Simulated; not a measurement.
# Eu2Rh2Cu2Te6, PBE: a self-consistent calculation at fixed positions

Program: an electronic-structure code (development build), plane waves with its own PAW datasets. The cell is a known structure type with other elements put in, then strained and with its atoms displaced. It was generated, and needn't be a real material.

## Input

Lengths are in Å, energies in eV and positions fractional. Keys for the starting density, mixing and convergence are left out.

```yaml
crystal:
  lattice:
    - [4.309251, -0.071473, 0.032097]
    - [2.273541, -7.128414, 0.118768]
    - [-0.083108, 0.159855, -11.025854]
  atoms:
    - { symbol: Eu, position: [0.750375, 0.496758, 0.75506] }
    - { symbol: Eu, position: [0.184168, 0.518758, 0.247025] }
    - { symbol: Rh, position: [0.99508, 0.979767, 0.980217] }
    - { symbol: Rh, position: [0.981339, 0.038474, 0.483413] }
    - { symbol: Cu, position: [0.482321, 0.03909, 0.767859] }
    - { symbol: Cu, position: [0.567506, 0.95888, 0.266432] }
    - { symbol: Te, position: [0.127288, 0.840725, 0.747165] }
    - { symbol: Te, position: [0.953181, 0.123572, 0.233566] }
    - { symbol: Te, position: [0.374276, 0.282623, 0.936789] }
    - { symbol: Te, position: [0.60109, 0.728569, 0.428553] }
    - { symbol: Te, position: [0.574407, 0.721086, 0.060976] }
    - { symbol: Te, position: [0.364094, 0.276392, 0.555117] }
kpoints:
  mp_grid: { grid: [5, 3, 2], shift: [0.0, 0.0, 0.5] }
magnetization:
  spin_polarized: false
scf:
  occupations: { method: fermi_dirac }
  lower_state_search: "off"
hamiltonian:
  pseudopotentials: { kind: paw }
  xc: pbe
basis:
  ecutwfc: 420
```

## Result

- Free energy: -85460.3684 eV per cell, -7121.6974 eV per atom (its zero depends on the PAW datasets)
- Energy extrapolated to zero smearing: -85459.3862 eV per cell
- Valence electrons: 202
- k-points at the start of the run: 15
- Spin: not polarised

Electrons near each atom are the smooth valence density's integral over a sphere (radii in Å: Eu 1.40, Rh 1.40, Cu 1.40, Te 1.40). The spheres may overlap, only waves up to 11 Å⁻¹ are summed, and the values aren't ionic charges.

| Atom | Electrons |
|---|---|
| Eu 1 | 14.65 |
| Eu 2 | 14.63 |
| Rh 3 | 15.93 |
| Rh 4 | 15.90 |
| Cu 5 | 18.51 |
| Cu 6 | 18.67 |
| Te 7 | 14.18 |
| Te 8 | 14.18 |
| Te 9 | 14.10 |
| Te 10 | 14.13 |
| Te 11 | 14.05 |
| Te 12 | 14.04 |

Long-wave Fourier components of the smooth valence density, as its integral over the cell times exp(-iG·r), in electrons:

| h k l | d, Å | Re | Im |
|---|---|---|---|
| 0 0 1 | 11.021 | 2.37 | -0.86 |
| 0 1 0 | 7.088 | 43.8 | 2.10 |
| 0 1 -1 | 6.040 | -10.2 | 6.11 |
| 0 1 1 | 5.885 | 9.20 | 1.75 |
| 0 0 2 | 5.511 | -21.6 | 13.5 |
| 0 1 -2 | 4.412 | -0.28 | -16.6 |
| 0 1 2 | 4.291 | -3.08 | 3.98 |
| 1 1 0 | 4.160 | -10.5 | -1.07 |
| 1 0 0 | 4.084 | -16.6 | -2.08 |
| 1 1 -1 | 3.920 | 3.34 | -1.49 |
| 1 1 1 | 3.863 | 3.64 | 5.71 |
| 1 0 -1 | 3.836 | -9.29 | 4.39 |
| 1 0 1 | 3.823 | 7.89 | -8.43 |
| 0 0 3 | 3.674 | -4.57 | -0.72 |

This state isn't known to be the ground state.
